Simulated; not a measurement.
# Sn6Gd, r2SCAN: a self-consistent calculation at fixed positions

Program: an electronic-structure code (development build), plane waves with its own PAW datasets. The cell is a crystal's, with a point defect. It was generated, and needn't be a real material.

## Input

Lengths are in Å, energies in eV and positions fractional. Keys for the starting density, mixing and convergence are left out.

```yaml
crystal:
  lattice:
    - [-4.401213, 0.064996, 0.091464]
    - [0.065722, -4.513565, -0.015349]
    - [-0.264336, 2.295197, 11.353089]
  atoms:
    - { symbol: Sn, position: [0.507938, 0.882656, 0.81738] }
    - { symbol: Sn, position: [0.004402, 0.285579, 0.530064] }
    - { symbol: Sn, position: [0.48357, 0.128315, 0.307846] }
    - { symbol: Gd, position: [0.982029, 0.009441, 0.995382] }
    - { symbol: Sn, position: [0.989106, 0.679122, 0.26824] }
    - { symbol: Sn, position: [0.519572, 0.543289, 0.074458] }
    - { symbol: Sn, position: [0.997487, 0.417934, 0.787889] }
kpoints:
  mp_grid: { grid: [4, 4, 2], shift: [0.5, 0.5, 0.0] }
magnetization:
  spin_polarized: false
scf:
  occupations: { method: fermi_dirac }
  lower_state_search: standard
hamiltonian:
  pseudopotentials: { kind: paw }
  xc: r2scan
basis:
  ecutwfc: 500
```

## Result

- Free energy: -45569.5568 eV per cell, -6509.9367 eV per atom (its zero depends on the PAW datasets)
- Energy extrapolated to zero smearing: -45569.4414 eV per cell
- Valence electrons: 102
- k-points at the start of the run: 16
- Spin: not polarised

Electrons near each atom are the smooth valence density's integral over a sphere (radii in Å: Sn 1.40, Gd 1.40). The spheres may overlap, only waves up to 11 Å⁻¹ are summed, and the values aren't ionic charges.

| Atom | Electrons |
|---|---|
| Sn 1 | 12.24 |
| Sn 2 | 12.01 |
| Sn 3 | 12.13 |
| Gd 4 | 15.90 |
| Sn 5 | 12.17 |
| Sn 6 | 12.24 |
| Sn 7 | 12.22 |

Long-wave Fourier components of the smooth valence density, as its integral over the cell times exp(-iG·r), in electrons:

| h k l | d, Å | Re | Im |
|---|---|---|---|
| 0 0 1 | 11.338 | 18.3 | -3.59 |
| 0 0 2 | 5.669 | -5.48 | 11.8 |
| 0 1 -1 | 4.430 | 1.55 | 14.7 |
| 0 1 0 | 4.420 | 2.38 | -4.39 |
| 1 0 0 | 4.397 | 13.5 | 2.88 |
| 1 0 1 | 4.157 | -5.75 | 10.3 |
| 1 0 -1 | 4.044 | -5.01 | -3.42 |
| 0 1 -2 | 3.884 | 8.16 | -25.7 |
| 0 1 1 | 3.864 | 9.14 | 14.5 |
| 0 0 3 | 3.779 | 2.22 | 0.08 |
| 1 0 2 | 3.546 | 11.4 | -0.43 |
| 1 0 -2 | 3.407 | 9.48 | 3.29 |
| 0 1 -3 | 3.208 | 13.3 | -10.2 |
| 0 1 2 | 3.189 | 4.76 | 2.56 |

This state isn't known to be the ground state.
